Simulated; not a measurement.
# Os2Au2, LDA: a self-consistent calculation at fixed positions

Program: an electronic-structure code (development build), plane waves with its own PAW datasets. The cell is a known structure type with other elements put in, at an estimated volume. It was generated, and needn't be a real material.

## Input

Lengths are in Å, energies in eV and positions fractional. Keys for the starting density, mixing and convergence are left out.

```yaml
crystal:
  lattice:
    - [4.297584, 0.0, 0.0]
    - [0.0, 4.297584, 0.0]
    - [0.0, 0.0, 3.507248]
  atoms:
    - { symbol: Os, position: [0.0, 0.5, 0.5] }
    - { symbol: Os, position: [0.5, 0.0, 0.5] }
    - { symbol: Au, position: [0.0, 0.0, 0.0] }
    - { symbol: Au, position: [0.5, 0.5, 0.0] }
kpoints:
  mp_grid: { grid: [4, 4, 5], shift: [0.0, 0.0, 0.0] }
magnetization:
  spin_polarized: false
scf:
  occupations: { method: gaussian, width: 0.0952 }
  lower_state_search: "off"
hamiltonian:
  pseudopotentials: { kind: paw }
  xc: lda
basis:
  ecutwfc: 420
```

## Result

- Free energy: -47963.0167 eV per cell, -11990.7542 eV per atom (its zero depends on the PAW datasets)
- Energy extrapolated to zero smearing: -47963.0032 eV per cell
- Valence electrons: 70
- k-points at the start of the run: 18
- Spin: not polarised

Electrons near each atom are the smooth valence density's integral over a sphere (radii in Å: Os 1.40, Au 1.40). The spheres may overlap, only waves up to 11 Å⁻¹ are summed, and the values aren't ionic charges.

| Atom | Electrons |
|---|---|
| Os 1 | 14.64 |
| Os 2 | 14.64 |
| Au 3 | 18.08 |
| Au 4 | 18.08 |

Long-wave Fourier components of the smooth valence density, as its integral over the cell times exp(-iG·r), in electrons:

| h k l | d, Å | Re | Im |
|---|---|---|---|
| 0 0 1 | 3.507 | 5.51 | 0.00 |
| 1 1 0 | 3.039 | 5.31 | 0.00 |
| 1 -1 0 | 3.039 | 5.31 | 0.00 |
| 1 1 1 | 2.297 | 30.1 | 0.00 |
| 1 1 -1 | 2.297 | 30.1 | 0.00 |
| 1 -1 1 | 2.297 | 30.1 | 0.00 |
| 1 -1 -1 | 2.297 | 30.1 | 0.00 |
| 0 2 0 | 2.149 | 27.2 | 0.00 |
| 2 0 0 | 2.149 | 27.2 | 0.00 |
| 0 2 1 | 1.832 | 3.38 | 0.00 |
| 0 2 -1 | 1.832 | 3.38 | 0.00 |
| 2 0 1 | 1.832 | 3.38 | 0.00 |
| 2 0 -1 | 1.832 | 3.38 | 0.00 |
| 0 0 2 | 1.754 | 18.9 | 0.00 |

This state isn't known to be the ground state.
